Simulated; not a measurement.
# MgSb, HSE06: a self-consistent calculation at fixed positions

Program: an electronic-structure code (development build), plane waves with its own PAW datasets. The cell is a known structure type with other elements put in, at an estimated volume, with no exact symmetry. It was generated, and needn't be a real material.

## Input

Lengths are in Å, energies in eV and positions fractional. Keys for the starting density, mixing and convergence are left out.

```yaml
crystal:
  lattice:
    - [0.01181017, 2.83346186, 2.84625297]
    - [2.8768727, 0.05614101, 2.80192313]
    - [2.97900875, 2.89126707, -0.04599503]
  atoms:
    - { symbol: Mg, position: [0.574252, 0.488459, 0.430776] }
    - { symbol: Sb, position: [0.028004, 0.954401, 0.005535] }
kpoints:
  mp_grid: { grid: [3, 3, 3], shift: [0, 0, 0] }
magnetization:
  spin_polarized: false
scf:
  occupations: { method: fermi_dirac }
hamiltonian:
  pseudopotentials: { kind: paw }
  xc: hse06
basis:
  ecutwfc: 420
```

## Result

The hybrid ran on the mesh above. Its free energy and density were then corrected to a 6×6×5 mesh, by adding the change that a PBE run showed between the two meshes.

- Free energy: -8412.9265 eV per cell, -4206.4632 eV per atom (its zero depends on the PAW datasets)
- Valence electrons: 25
- k-points at the start of the run: 14
- Spin: not polarised

Electrons near each atom are the smooth valence density's integral over a sphere (radii in Å: Mg 1.40, Sb 1.40). The spheres may overlap, only waves up to 11 Å⁻¹ are summed, and the values aren't ionic charges.

| Atom | Electrons |
|---|---|
| Mg 1 | 9.02 |
| Sb 2 | 13.20 |

Long-wave Fourier components of the smooth valence density, as its integral over the cell times exp(-iG·r), in electrons:

| h k l | d, Å | Re | Im |
|---|---|---|---|
| 0 0 1 | 3.388 | 3.03 | -3.51 |
| 1 1 1 | 3.318 | 2.23 | 0.43 |
| 1 0 0 | 3.300 | 2.88 | 1.66 |
| 0 1 0 | 3.233 | 1.80 | 2.17 |
| 0 1 1 | 2.919 | 14.4 | 5.55 |
| 1 1 0 | 2.846 | 14.7 | -1.73 |
| 1 0 1 | 2.833 | 15.1 | -1.97 |
| 1 1 2 | 2.074 | 11.3 | 2.95 |
| 1 0 -1 | 2.071 | 9.62 | -5.46 |
| 2 1 1 | 2.008 | 11.1 | -2.96 |
| 0 1 -1 | 2.007 | 10.9 | -0.20 |
| 1 2 1 | 2.007 | 11.2 | 2.73 |
| 1 -1 0 | 1.994 | 10.1 | -5.55 |
| 0 1 2 | 1.787 | 1.78 | -3.27 |

This state isn't known to be the ground state.
